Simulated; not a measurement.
# Zn2Al4O8, r2SCAN: a self-consistent calculation at fixed positions

Program: an electronic-structure code (development build), plane waves with its own PAW datasets. The cell matches entry 9006270 of the Crystallography Open Database, at 1.017 times its volume per atom.

## Input

Lengths are in Å, energies in eV and positions fractional. Keys for the starting density, mixing and convergence are left out.

```yaml
crystal:
  lattice:
    - [0.0, 4.06727415, 4.06727415]
    - [4.06727415, 0.0, 4.06727415]
    - [4.06727415, 4.06727415, 0.0]
  atoms:
    - { symbol: Zn, position: [0.125, 0.125, 0.125] }
    - { symbol: Zn, position: [0.875, 0.875, 0.875] }
    - { symbol: Al, position: [0.5, 0.5, 0.5] }
    - { symbol: Al, position: [0.0, 0.5, 0.5] }
    - { symbol: Al, position: [0.5, 0.5, 0.0] }
    - { symbol: Al, position: [0.5, 0.0, 0.5] }
    - { symbol: O, position: [0.2638, 0.2638, 0.2638] }
    - { symbol: O, position: [0.2914, 0.7362, 0.7362] }
    - { symbol: O, position: [0.2638, 0.2638, 0.7086] }
    - { symbol: O, position: [0.7362, 0.2914, 0.7362] }
    - { symbol: O, position: [0.7086, 0.2638, 0.2638] }
    - { symbol: O, position: [0.7362, 0.7362, 0.7362] }
    - { symbol: O, position: [0.2638, 0.7086, 0.2638] }
    - { symbol: O, position: [0.7362, 0.7362, 0.2914] }
kpoints:
  mp_grid: { grid: [4, 4, 4], shift: [0.0, 0.0, 0.0] }
magnetization:
  spin_polarized: false
scf:
  occupations: { method: gaussian, width: 0.0943 }
  lower_state_search: "off"
hamiltonian:
  pseudopotentials: { kind: paw }
  xc: r2scan
basis:
  ecutwfc: 500
```

## Result

- Free energy: -13381.3592 eV per cell, -955.8114 eV per atom (its zero depends on the PAW datasets)
- Energy extrapolated to zero smearing: -13381.3592 eV per cell
- Valence electrons: 84
- k-points at the start of the run: 8
- Spin: not polarised

Electrons near each atom are the smooth valence density's integral over a sphere (radii in Å: Zn 1.40, Al 1.40, O 0.95). The spheres may overlap, only waves up to 11 Å⁻¹ are summed, and the values aren't ionic charges.

| Atom | Electrons |
|---|---|
| Zn 1 | 11.87 |
| Zn 2 | 11.87 |
| Al 3 | 3.65 |
| Al 4 | 3.65 |
| Al 5 | 3.65 |
| Al 6 | 3.65 |
| O 7 | 5.89 |
| O 8 | 5.89 |
| O 9 | 5.89 |
| O 10 | 5.89 |
| O 11 | 5.89 |
| O 12 | 5.89 |
| O 13 | 5.89 |
| O 14 | 5.89 |

Long-wave Fourier components of the smooth valence density, as its integral over the cell times exp(-iG·r), in electrons:

| h k l | d, Å | Re | Im |
|---|---|---|---|
| 0 0 1 | 4.697 | 5.78 | 0.00 |
| 0 1 0 | 4.697 | 5.78 | 0.00 |
| 1 0 0 | 4.697 | 5.78 | 0.00 |
| 1 1 1 | 4.697 | -5.78 | 0.00 |
| 0 1 -1 | 2.876 | 17.5 | 0.00 |
| 1 0 -1 | 2.876 | 17.5 | 0.00 |
| 1 1 2 | 2.876 | -17.5 | 0.00 |
| 1 2 1 | 2.876 | -17.5 | 0.00 |
| 1 -1 0 | 2.876 | 17.5 | 0.00 |
| 2 1 1 | 2.876 | -17.5 | 0.00 |
| 0 1 2 | 2.453 | -9.43 | 0.00 |
| 0 2 1 | 2.453 | -9.43 | 0.00 |
| 1 0 2 | 2.453 | -9.43 | 0.00 |
| 1 2 2 | 2.453 | -9.43 | 0.00 |

This state isn't known to be the ground state.
